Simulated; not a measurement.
# Se12Cr3Nb6, r2SCAN: a self-consistent calculation at fixed positions

Program: an electronic-structure code (development build), plane waves with its own PAW datasets. The cell is a slab in vacuum. It was generated, and needn't be a real material.

## Input

Lengths are in Å, energies in eV and positions fractional. Keys for the starting density, mixing and convergence are left out.

```yaml
crystal:
  lattice:
    - [6.221377, 0.0, 0.0]
    - [2.932952, 8.098343, 0.0]
    - [0.0, 0.0, 18.311133]
  atoms:
    - { symbol: Se, position: [0.919257, 0.845307, 0.05699] }
    - { symbol: Se, position: [0.7999, 0.132634, 0.200613] }
    - { symbol: Se, position: [0.653244, 0.407914, 0.344405] }
    - { symbol: Se, position: [0.9354, 0.441412, 0.083236] }
    - { symbol: Se, position: [0.830356, 0.712219, 0.22497] }
    - { symbol: Se, position: [0.69749, 0.995538, 0.367357] }
    - { symbol: Cr, position: [0.935225, 0.151031, 0.069712] }
    - { symbol: Cr, position: [0.8069, 0.42691, 0.212497] }
    - { symbol: Cr, position: [0.681426, 0.70226, 0.352959] }
    - { symbol: Se, position: [0.522925, 0.255902, 0.030218] }
    - { symbol: Se, position: [0.391842, 0.553035, 0.170433] }
    - { symbol: Se, position: [0.274015, 0.815396, 0.310739] }
    - { symbol: Se, position: [0.333941, 0.030935, 0.110901] }
    - { symbol: Se, position: [0.221587, 0.30183, 0.257482] }
    - { symbol: Se, position: [0.093251, 0.590601, 0.403106] }
    - { symbol: Nb, position: [0.274106, 0.568324, 0.038898] }
    - { symbol: Nb, position: [0.172024, 0.841416, 0.179047] }
    - { symbol: Nb, position: [0.023163, 0.115121, 0.318575] }
    - { symbol: Nb, position: [0.585375, 0.716642, 0.100552] }
    - { symbol: Nb, position: [0.453395, 0.002708, 0.248972] }
    - { symbol: Nb, position: [0.323169, 0.278223, 0.389644] }
kpoints:
  mp_grid: { grid: [3, 3, 1], shift: [0.5, 0.0, 0.0] }
magnetization:
  spin_polarized: false
scf:
  occupations: { method: fermi_dirac }
  lower_state_search: "off"
hamiltonian:
  pseudopotentials: { kind: paw }
  xc: r2scan
basis:
  ecutwfc: 500
```

## Result

- Free energy: -103272.0877 eV per cell, -4917.7185 eV per atom (its zero depends on the PAW datasets)
- Energy extrapolated to zero smearing: -103271.7538 eV per cell
- Valence electrons: 312
- k-points at the start of the run: 5
- Spin: not polarised

Electrons near each atom are the smooth valence density's integral over a sphere (radii in Å: Se 1.40, Cr 1.40, Nb 1.40). The spheres may overlap, only waves up to 11 Å⁻¹ are summed, and the values aren't ionic charges.

| Atom | Electrons |
|---|---|
| Se 1 | 15.13 |
| Se 2 | 15.22 |
| Se 3 | 15.05 |
| Se 4 | 15.16 |
| Se 5 | 15.17 |
| Se 6 | 15.17 |
| Cr 7 | 13.18 |
| Cr 8 | 13.34 |
| Cr 9 | 13.16 |
| Se 10 | 15.00 |
| Se 11 | 15.42 |
| Se 12 | 15.38 |
| Se 13 | 15.30 |
| Se 14 | 15.32 |
| Se 15 | 14.99 |
| Nb 16 | 11.20 |
| Nb 17 | 11.58 |
| Nb 18 | 11.40 |
| Nb 19 | 11.38 |
| Nb 20 | 11.49 |
| Nb 21 | 11.17 |

Long-wave Fourier components of the smooth valence density, as the integral over the cell of the density times exp(-iG·r), in electrons:

| h k l | d, Å | Re | Im |
|---|---|---|---|
| 0 0 1 | 18.311 | 52.5 | -220 |
| 0 0 2 | 9.156 | -45.2 | -23.8 |
| 0 1 0 | 8.098 | -4.37 | 0.07 |
| 0 1 1 | 7.406 | 6.62 | -6.13 |
| 0 1 -1 | 7.406 | -1.01 | -2.66 |
| 0 0 3 | 6.104 | 40.1 | -48.0 |
| 0 1 2 | 6.066 | -7.86 | -8.32 |
| 0 1 -2 | 6.066 | -13.1 | -2.49 |
| 1 0 0 | 5.850 | 4.35 | 7.68 |
| 1 1 0 | 5.764 | 1.13 | 3.90 |
| 1 0 1 | 5.572 | 12.6 | -1.08 |
| 1 0 -1 | 5.572 | -1.16 | 3.05 |
| 1 1 1 | 5.498 | 4.29 | -3.41 |
| 1 1 -1 | 5.498 | 33.5 | -4.68 |

This state isn't known to be the ground state. Spin polarisation was switched off, and a magnetic state may lie much lower.
